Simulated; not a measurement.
# CZr, r2SCAN: a self-consistent calculation at fixed positions

Program: an electronic-structure code (development build), plane waves with its own PAW datasets. The cell matches entry 1562921 of the Crystallography Open Database, at 1.045 times its volume per atom.

## Input

Lengths are in Å, energies in eV and positions fractional. Keys for the starting density, mixing and convergence are left out.

```yaml
crystal:
  lattice:
    - [0.0, 2.38464676, 2.38464676]
    - [2.38464676, 0.0, 2.38464676]
    - [2.38464676, 2.38464676, 0.0]
  atoms:
    - { symbol: C, position: [0.0, 0.0, 0.0] }
    - { symbol: Zr, position: [0.5, 0.5, 0.5] }
kpoints:
  mp_grid: { grid: [6, 6, 6], shift: [0.0, 0.0, 0.0] }
magnetization:
  spin_polarized: false
scf:
  occupations: { method: cold, width: 0.0289 }
  lower_state_search: "off"
hamiltonian:
  pseudopotentials: { kind: paw }
  xc: r2scan
basis:
  ecutwfc: 500
```

## Result

- Free energy: -4448.6768 eV per cell, -2224.3384 eV per atom (its zero depends on the PAW datasets)
- Energy extrapolated to zero smearing: -4448.6768 eV per cell
- Valence electrons: 16
- k-points at the start of the run: 16
- Spin: not polarised

Electrons near each atom are the smooth valence density's integral over a sphere (radii in Å: C 1.06, Zr 1.40). The spheres may overlap, only waves up to 11 Å⁻¹ are summed, and the values aren't ionic charges.

| Atom | Electrons |
|---|---|
| C 1 | 3.81 |
| Zr 2 | 10.13 |

Long-wave Fourier components of the smooth valence density, as its integral over the cell times exp(-iG·r), in electrons:

| h k l | d, Å | Re | Im |
|---|---|---|---|
| 0 0 1 | 2.754 | -3.09 | 0.00 |
| 0 1 0 | 2.754 | -3.09 | 0.00 |
| 1 0 0 | 2.754 | -3.09 | 0.00 |
| 1 1 1 | 2.754 | -3.09 | 0.00 |
| 0 1 1 | 2.385 | 6.09 | 0.00 |
| 1 0 1 | 2.385 | 6.09 | 0.00 |
| 1 1 0 | 2.385 | 6.09 | 0.00 |
| 0 1 -1 | 1.686 | 2.75 | 0.00 |
| 1 0 -1 | 1.686 | 2.75 | 0.00 |
| 1 1 2 | 1.686 | 2.75 | 0.00 |
| 1 2 1 | 1.686 | 2.75 | 0.00 |
| 1 -1 0 | 1.686 | 2.75 | 0.00 |
| 2 1 1 | 1.686 | 2.75 | 0.00 |
| 0 1 2 | 1.438 | -0.92 | 0.00 |

This state isn't known to be the ground state.
